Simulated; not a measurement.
# Pd2O4Ag4, PBE with spin-orbit coupling: a self-consistent calculation at fixed positions

Program: an electronic-structure code (development build), plane waves with its own PAW datasets. The cell is strained, with displaced atoms. It was generated, and needn't be a real material.

## Input

Lengths are in Å, energies in eV and positions fractional. Keys for the starting density, mixing and convergence are left out.

```yaml
crystal:
  lattice:
    - [0.060182, 6.05197, -0.054796]
    - [4.602571, 0.045568, -0.005857]
    - [2.322694, 1.580852, -4.940335]
  atoms:
    - { symbol: Pd, position: [0.969371, 0.998017, 0.029999] }
    - { symbol: Pd, position: [0.503114, 0.011658, 0.011067] }
    - { symbol: O, position: [0.196512, 0.890407, 0.240044] }
    - { symbol: O, position: [0.66182, 0.834664, 0.269361] }
    - { symbol: O, position: [0.314821, 0.123127, 0.729877] }
    - { symbol: O, position: [0.803786, 0.113327, 0.697654] }
    - { symbol: Ag, position: [0.172959, 0.373762, 0.257379] }
    - { symbol: Ag, position: [0.624449, 0.343531, 0.272455] }
    - { symbol: Ag, position: [0.302279, 0.671682, 0.68025] }
    - { symbol: Ag, position: [0.8328, 0.623453, 0.689254] }
kpoints:
  mp_grid: { grid: [3, 4, 4], shift: [0.5, 0.0, 0.5] }
magnetization:
  noncollinear: true
  spin_orbit: true
scf:
  occupations: { method: fermi_dirac }
hamiltonian:
  pseudopotentials: { kind: paw_fr }
  xc: pbe
basis:
  ecutwfc: 420
```

## Result

- Free energy: -46581.6938 eV per cell, -4658.1694 eV per atom (its zero depends on the PAW datasets)
- Energy extrapolated to zero smearing: -46581.6646 eV per cell
- Valence electrons: 136
- k-points at the start of the run: 24
- Spin: spinor wavefunctions, with every site's spin moment under 0.01 μB

Electrons near each atom are the smooth valence density's integral over a sphere (radii in Å: Pd 1.40, O 0.95, Ag 1.40). The spheres may overlap, only waves up to 11 Å⁻¹ are summed, and the values aren't ionic charges.

| Atom | Electrons |
|---|---|
| Pd 1 | 17.56 |
| Pd 2 | 17.98 |
| O 3 | 5.68 |
| O 4 | 5.72 |
| O 5 | 5.53 |
| O 6 | 5.54 |
| Ag 7 | 17.98 |
| Ag 8 | 18.01 |
| Ag 9 | 17.96 |
| Ag 10 | 17.95 |

Long-wave Fourier components of the smooth valence density, as its integral over the cell times exp(-iG·r), in electrons:

| h k l | d, Å | Re | Im |
|---|---|---|---|
| 1 0 0 | 5.754 | -2.88 | -1.42 |
| 0 0 1 | 4.923 | 11.2 | -6.54 |
| 1 0 1 | 4.490 | -1.85 | 6.80 |
| 0 1 1 | 4.173 | 3.78 | -7.39 |
| 0 1 0 | 4.165 | 5.12 | 0.36 |
| 1 1 1 | 3.643 | 3.40 | 1.50 |
| 1 -1 0 | 3.574 | -4.12 | -2.39 |
| 1 0 -1 | 3.274 | 1.83 | -3.39 |
| 1 1 0 | 3.204 | -0.45 | 6.72 |
| 1 -1 -1 | 3.163 | -0.77 | 10.1 |
| 2 0 1 | 2.907 | -20.6 | -13.5 |
| 2 0 0 | 2.877 | -12.6 | -1.24 |
| 1 1 2 | 2.714 | 1.35 | -3.45 |
| 1 -1 1 | 2.681 | 4.82 | -5.90 |

This state isn't known to be the ground state.
